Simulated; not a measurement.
# Sb2Te2Se, a composed functional: a self-consistent calculation at fixed positions

Program: an electronic-structure code (development build), plane waves with its own PAW datasets. The cell matches entry 9007591 of the Crystallography Open Database, at 0.982 times its volume per atom.

## Input

Lengths are in Å, energies in eV and positions fractional. Keys for the starting density, mixing and convergence are left out.

```yaml
crystal:
  lattice:
    - [2.081454, 3.605179, 0.0]
    - [-2.081454, 3.605179, 0.0]
    - [0.0, -2.403453, 9.91921]
  atoms:
    - { symbol: Sb, position: [0.3942, 0.3942, 0.1826] }
    - { symbol: Sb, position: [0.6058, 0.6058, 0.8174] }
    - { symbol: Te, position: [0.7854, 0.7854, 0.3562] }
    - { symbol: Te, position: [0.2146, 0.2146, 0.6438] }
    - { symbol: Se, position: [0.0, 0.0, 0.0] }
kpoints:
  mp_grid: { grid: [5, 5, 2], shift: [0.0, 0.0, 0.0] }
magnetization:
  spin_polarized: false
scf:
  occupations: { method: fermi_dirac }
  lower_state_search: "off"
hamiltonian:
  pseudopotentials: { kind: paw }
  xc: { exchange: pbe, correlation: lda }
basis:
  ecutwfc: 420
```

## Result

- Free energy: -32671.7032 eV per cell, -6534.3406 eV per atom (its zero depends on the PAW datasets)
- Energy extrapolated to zero smearing: -32671.6978 eV per cell
- Valence electrons: 78
- k-points at the start of the run: 18
- Spin: not polarised

Electrons near each atom are the smooth valence density's integral over a sphere (radii in Å: Sb 1.40, Te 1.40, Se 1.40). The spheres may overlap, only waves up to 11 Å⁻¹ are summed, and the values aren't ionic charges.

| Atom | Electrons |
|---|---|
| Sb 1 | 12.96 |
| Sb 2 | 12.96 |
| Te 3 | 14.13 |
| Te 4 | 14.13 |
| Se 5 | 15.01 |

Long-wave Fourier components of the smooth valence density, as its integral over the cell times exp(-iG·r), in electrons:

| h k l | d, Å | Re | Im |
|---|---|---|---|
| 0 0 1 | 9.919 | 8.26 | 0.00 |
| 0 0 2 | 4.960 | -8.04 | 0.00 |
| 0 1 0 | 3.579 | 1.00 | 0.00 |
| 1 0 0 | 3.579 | 1.00 | 0.00 |
| 1 1 -1 | 3.579 | 1.01 | 0.00 |
| 0 1 -1 | 3.504 | -2.52 | 0.00 |
| 1 0 -1 | 3.504 | -2.52 | 0.00 |
| 1 1 0 | 3.504 | -2.52 | 0.00 |
| 0 0 3 | 3.306 | 12.0 | 0.00 |
| 0 1 1 | 3.244 | 7.51 | 0.00 |
| 1 0 1 | 3.244 | 7.51 | 0.00 |
| 1 1 -2 | 3.244 | 7.50 | 0.00 |
| 0 1 -2 | 3.084 | 46.2 | 0.00 |
| 1 0 -2 | 3.084 | 46.2 | 0.00 |

This state isn't known to be the ground state.
